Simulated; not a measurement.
# Lu2N5C3, r2SCAN: a self-consistent calculation at fixed positions

Program: an electronic-structure code (development build), plane waves with its own PAW datasets. The cell is a crystal's, with a point defect. It was generated, and needn't be a real material.

## Input

Lengths are in Å, energies in eV and positions fractional. Keys for the starting density, mixing and convergence are left out.

```yaml
crystal:
  lattice:
    - [3.211784, 1.851374, 4.99699]
    - [-3.223334, 1.85196, 5.004176]
    - [-0.005267, -3.700347, 4.999481]
  atoms:
    - { symbol: Lu, position: [0.17829, 0.168779, 0.163311] }
    - { symbol: Lu, position: [0.817816, 0.844962, 0.824358] }
    - { symbol: "N", position: [0.803147, 0.408149, 0.028811] }
    - { symbol: "N", position: [0.002126, 0.831216, 0.410349] }
    - { symbol: "N", position: [0.407424, 0.003222, 0.826414] }
    - { symbol: "N", position: [0.603977, 0.174113, 0.970088] }
    - { symbol: "N", position: [0.188811, 0.981059, 0.591806] }
    - { symbol: C, position: [0.289509, 0.004541, 0.699484] }
    - { symbol: C, position: [0.710967, 0.298764, 0.999176] }
    - { symbol: C, position: [0.007583, 0.708527, 0.293392] }
kpoints:
  mp_grid: { grid: [4, 4, 4], shift: [0.0, 0.0, 0.0] }
magnetization:
  spin_polarized: false
scf:
  occupations: { method: fermi_dirac }
  lower_state_search: "off"
hamiltonian:
  pseudopotentials: { kind: paw }
  xc: r2scan
basis:
  ecutwfc: 500
```

## Result

- Free energy: -32170.5925 eV per cell, -3217.0593 eV per atom (its zero depends on the PAW datasets)
- Energy extrapolated to zero smearing: -32170.5113 eV per cell
- Valence electrons: 87
- k-points at the start of the run: 36
- Spin: not polarised

Electrons near each atom are the smooth valence density's integral over a sphere (radii in Å: Lu 1.40, N 1.02, C 1.06). The spheres may overlap, only waves up to 11 Å⁻¹ are summed, and the values aren't ionic charges.

| Atom | Electrons |
|---|---|
| Lu 1 | 22.82 |
| Lu 2 | 22.91 |
| N 3 | 5.42 |
| N 4 | 5.27 |
| N 5 | 5.27 |
| N 6 | 5.19 |
| N 7 | 5.43 |
| C 8 | 5.08 |
| C 9 | 4.98 |
| C 10 | 4.10 |

Long-wave Fourier components of the smooth valence density, as its integral over the cell times exp(-iG·r), in electrons:

| h k l | d, Å | Re | Im |
|---|---|---|---|
| 0 1 0 | 5.224 | 33.3 | -2.98 |
| 1 0 0 | 5.216 | 20.1 | 0.33 |
| 0 0 1 | 5.206 | 25.3 | 4.80 |
| 1 1 1 | 5.000 | -31.7 | -4.90 |
| 0 1 1 | 4.474 | -21.4 | -3.51 |
| 1 0 1 | 4.466 | -26.8 | 2.22 |
| 1 1 0 | 4.463 | -18.5 | -1.52 |
| 1 -1 0 | 3.218 | 25.7 | -16.4 |
| 0 1 -1 | 3.209 | 26.0 | -21.8 |
| 1 0 -1 | 3.208 | 21.4 | 17.0 |
| 1 2 1 | 3.114 | -11.2 | 3.85 |
| 2 1 1 | 3.108 | -8.44 | -3.84 |
| 1 1 2 | 3.107 | -15.9 | -2.49 |
| 1 -1 -1 | 2.738 | 7.34 | 3.79 |

This state isn't known to be the ground state.
